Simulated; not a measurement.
# Pr2O2I2, PBEsol: a self-consistent calculation at fixed positions

Program: an electronic-structure code (development build), plane waves with its own PAW datasets. The cell is a known structure type with other elements put in, at an estimated volume. It was generated, and needn't be a real material.

## Input

Lengths are in Å, energies in eV and positions fractional. Keys for the starting density, mixing and convergence are left out.

```yaml
crystal:
  lattice:
    - [3.9948583, 0.0, 0.0]
    - [0.0, 3.9948583, 0.0]
    - [0.0, 0.0, 9.19027604]
  atoms:
    - { symbol: Pr, position: [0.0, 0.5, 0.12], spin: 2, spin_axis: [0.44721, 0.0, 0.89443] }
    - { symbol: Pr, position: [0.5, 0.0, 0.88], spin: 2, spin_axis: [0.44721, 0.0, -0.89443] }
    - { symbol: O, position: [0.0, 0.0, 0.0] }
    - { symbol: O, position: [0.5, 0.5, 0.0] }
    - { symbol: I, position: [0.0, 0.5, 0.675] }
    - { symbol: I, position: [0.5, 0.0, 0.325] }
kpoints:
  mp_grid: { grid: [5, 5, 2], shift: [0.0, 0.0, 0.0] }
magnetization:
  noncollinear: true
  spin_orbit: false
scf:
  occupations: { method: fermi_dirac }
hamiltonian:
  pseudopotentials: { kind: paw }
  xc: pbesol
basis:
  ecutwfc: 420
```

## Result

- Free energy: -29680.3057 eV per cell, -4946.7176 eV per atom (its zero depends on the PAW datasets)
- Energy extrapolated to zero smearing: -29680.0673 eV per cell
- Valence electrons: 72
- k-points at the start of the run: 12
- Spin: spinor wavefunctions
- Total spin moment of the cell: about (4.0, 0.0, 0.0) μB

Electrons near each atom are the smooth valence density's integral over a sphere (radii in Å: Pr 1.40, O 0.95, I 1.40). The spheres may overlap, only waves up to 11 Å⁻¹ are summed, and the values aren't ionic charges. The spin moments are the program's own, under a smooth weight round each atom that overlaps its neighbours', so an atom can show some of a neighbour's spin and they needn't add up to the total.

| Atom | Electrons | Spin moment (x, y, z), μB |
|---|---|---|
| Pr 1 | 10.60 | 1.84, 0.00, 0.00 |
| Pr 2 | 10.60 | 1.84, 0.00, 0.00 |
| O 3 | 5.73 | 0.05, 0.00, 0.00 |
| O 4 | 5.73 | 0.05, 0.00, 0.00 |
| I 5 | 15.13 | -0.01, 0.00, 0.00 |
| I 6 | 15.13 | -0.01, 0.00, 0.00 |

Long-wave Fourier components of the smooth valence density, as its integral over the cell times exp(-iG·r), in electrons:

| h k l | d, Å | Re | Im |
|---|---|---|---|
| 0 0 1 | 9.190 | 14.2 | 0.00 |
| 0 0 2 | 4.595 | -3.79 | 0.00 |
| 0 1 1 | 3.664 | 0.00 | -11.3 |
| 0 1 -1 | 3.664 | 0.00 | 11.3 |
| 1 0 1 | 3.664 | 0.00 | 11.3 |
| 1 0 -1 | 3.664 | 0.00 | -11.3 |
| 0 0 3 | 3.063 | 22.0 | 0.00 |
| 0 1 2 | 3.015 | 0.00 | 27.8 |
| 0 1 -2 | 3.015 | 0.00 | -27.8 |
| 1 0 2 | 3.015 | 0.00 | -27.8 |
| 1 0 -2 | 3.015 | 0.00 | 27.8 |
| 1 1 0 | 2.825 | -20.7 | 0.00 |
| 1 -1 0 | 2.825 | -20.7 | 0.00 |
| 1 1 1 | 2.700 | 9.65 | 0.00 |

This state isn't known to be the ground state. An open f shell has many self-consistent states, and a run often ends in a higher one.
